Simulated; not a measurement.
# LuF6Rb2K, r2SCAN0: a self-consistent calculation at fixed positions

Program: an electronic-structure code (development build), plane waves with its own PAW datasets. The cell is a known structure type with other elements put in, then strained and with its atoms displaced. It was generated, and needn't be a real material.

## Input

Lengths are in Å, energies in eV and positions fractional. Keys for the starting density, mixing and convergence are left out.

```yaml
crystal:
  lattice:
    - [-0.00834, 6.276121, 0.08064]
    - [6.268222, -0.00834, -0.008918]
    - [3.136256, 3.076787, -4.375282]
  atoms:
    - { symbol: Lu, position: [0.983528, 0.980491, 0.01335] }
    - { symbol: F, position: [0.225097, 0.228755, 0.560789] }
    - { symbol: F, position: [0.769157, 0.784118, 0.445194] }
    - { symbol: F, position: [0.242867, 0.194943, 0.004405] }
    - { symbol: F, position: [0.204885, 0.760348, 0.989026] }
    - { symbol: F, position: [0.765761, 0.807945, 0.984734] }
    - { symbol: F, position: [0.821364, 0.252086, 0.989661] }
    - { symbol: Rb, position: [0.256152, 0.749476, 0.483855] }
    - { symbol: Rb, position: [0.749502, 0.262827, 0.493166] }
    - { symbol: K, position: [0.507412, 0.500851, 0.001012] }
kpoints:
  mp_grid: { grid: [2, 2, 3], shift: [0, 0, 0] }
magnetization:
  spin_polarized: false
scf:
  occupations: { method: gaussian, width: 0.142 }
hamiltonian:
  pseudopotentials: { kind: paw }
  xc: r2scan0
basis:
  ecutwfc: 500
```

## Result

The hybrid ran on the mesh above. Its free energy and density were then corrected to a 4×4×4 mesh, by adding the change that an r2SCAN run showed between the two meshes.

- Free energy: -27709.2649 eV per cell, -2770.9265 eV per atom (its zero depends on the PAW datasets)
- Valence electrons: 94
- k-points at the start of the run: 8
- Spin: not polarised

Electrons near each atom are the smooth valence density's integral over a sphere (radii in Å: Lu 1.40, F 0.96, Rb 1.40, K 1.40). The spheres may overlap, only waves up to 11 Å⁻¹ are summed, and the values aren't ionic charges.

| Atom | Electrons |
|---|---|
| Lu 1 | 24.24 |
| F 2 | 6.82 |
| F 3 | 6.85 |
| F 4 | 6.80 |
| F 5 | 6.83 |
| F 6 | 6.87 |
| F 7 | 6.83 |
| Rb 8 | 7.45 |
| Rb 9 | 7.44 |
| K 10 | 7.95 |

Long-wave Fourier components of the smooth valence density, as the integral over the cell of the density times exp(-iG·r), in electrons:

| h k l | d, Å | Re | Im |
|---|---|---|---|
| 1 0 0 | 5.176 | 21.4 | 2.06 |
| 0 1 1 | 5.116 | 21.8 | 0.86 |
| 0 1 0 | 5.103 | 20.7 | 2.42 |
| 1 0 1 | 5.052 | 21.9 | 0.68 |
| 1 -1 0 | 4.440 | 28.4 | 0.13 |
| 1 1 1 | 4.429 | 27.8 | 1.12 |
| 0 0 1 | 4.410 | 28.7 | -1.08 |
| 1 -1 -1 | 3.161 | 21.7 | 0.24 |
| 1 1 0 | 3.151 | 20.8 | 2.50 |
| 2 0 1 | 3.137 | 23.2 | 3.23 |
| 0 2 1 | 3.134 | 22.4 | 1.54 |
| 1 1 2 | 3.100 | 20.9 | 1.86 |
| 1 -1 1 | 3.098 | 21.1 | -1.76 |
| 2 -1 0 | 2.695 | 3.91 | 2.86 |

This state isn't known to be the ground state.
